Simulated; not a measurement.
# Hf2Ge2Te2, PBE0: a self-consistent calculation at fixed positions

Program: an electronic-structure code (development build), plane waves with its own PAW datasets. The cell is a known structure type with other elements put in, then strained and with its atoms displaced. It was generated, and needn't be a real material.

## Input

Lengths are in Å, energies in eV and positions fractional. Keys for the starting density, mixing and convergence are left out.

```yaml
crystal:
  lattice:
    - [3.63782, -0.005526, -0.006579]
    - [-0.005526, 3.625502, 0.002213]
    - [-0.017441, 0.005867, 9.63671]
  atoms:
    - { symbol: Hf, position: [0.982832, 0.509637, 0.219742] }
    - { symbol: Hf, position: [0.495557, 0.014379, 0.780957] }
    - { symbol: Ge, position: [0.988716, 0.998752, 0.001572] }
    - { symbol: Ge, position: [0.495825, 0.48769, 0.00161] }
    - { symbol: Te, position: [0.994623, 0.500138, 0.642713] }
    - { symbol: Te, position: [0.494038, 0.985908, 0.354999] }
kpoints:
  mp_grid: { grid: [4, 4, 1], shift: [0, 0, 0] }
magnetization:
  spin_polarized: false
scf:
  occupations: { method: methfessel_paxton, width: 0.0835 }
hamiltonian:
  pseudopotentials: { kind: paw }
  xc: pbe0
basis:
  ecutwfc: 420
```

## Result

The hybrid ran on the mesh above. Its free energy and density were then corrected to a 5×5×2 mesh, by adding the change that a PBE run showed between the two meshes.

- Free energy: -54001.6303 eV per cell, -9000.2717 eV per atom (its zero depends on the PAW datasets)
- Valence electrons: 112
- k-points at the start of the run: 10
- Spin: not polarised

Electrons near each atom are the smooth valence density's integral over a sphere (radii in Å: Hf 1.40, Ge 1.40, Te 1.40). The spheres may overlap, only waves up to 11 Å⁻¹ are summed, and the values aren't ionic charges.

| Atom | Electrons |
|---|---|
| Hf 1 | 24.00 |
| Hf 2 | 23.97 |
| Ge 3 | 13.37 |
| Ge 4 | 13.37 |
| Te 5 | 14.29 |
| Te 6 | 14.30 |

Long-wave Fourier components of the smooth valence density, as its integral over the cell times exp(-iG·r), in electrons:

| h k l | d, Å | Re | Im |
|---|---|---|---|
| 0 0 1 | 9.637 | 17.7 | -0.42 |
| 0 0 2 | 4.818 | -22.5 | -0.39 |
| 1 0 0 | 3.638 | -0.12 | 1.99 |
| 0 1 0 | 3.626 | -0.06 | -0.34 |
| 1 0 -1 | 3.407 | -2.15 | 21.0 |
| 1 0 1 | 3.399 | 1.68 | -19.4 |
| 0 1 1 | 3.395 | 3.75 | 18.8 |
| 0 1 -1 | 3.392 | -3.26 | -21.6 |
| 0 0 3 | 3.212 | 18.2 | -0.08 |
| 1 0 -2 | 2.908 | -1.24 | 29.8 |
| 0 1 2 | 2.899 | 0.06 | 30.1 |
| 1 0 2 | 2.898 | 1.76 | -31.3 |
| 0 1 -2 | 2.895 | -0.29 | -30.9 |
| 1 -1 0 | 2.572 | -29.1 | -4.20 |

This state isn't known to be the ground state.
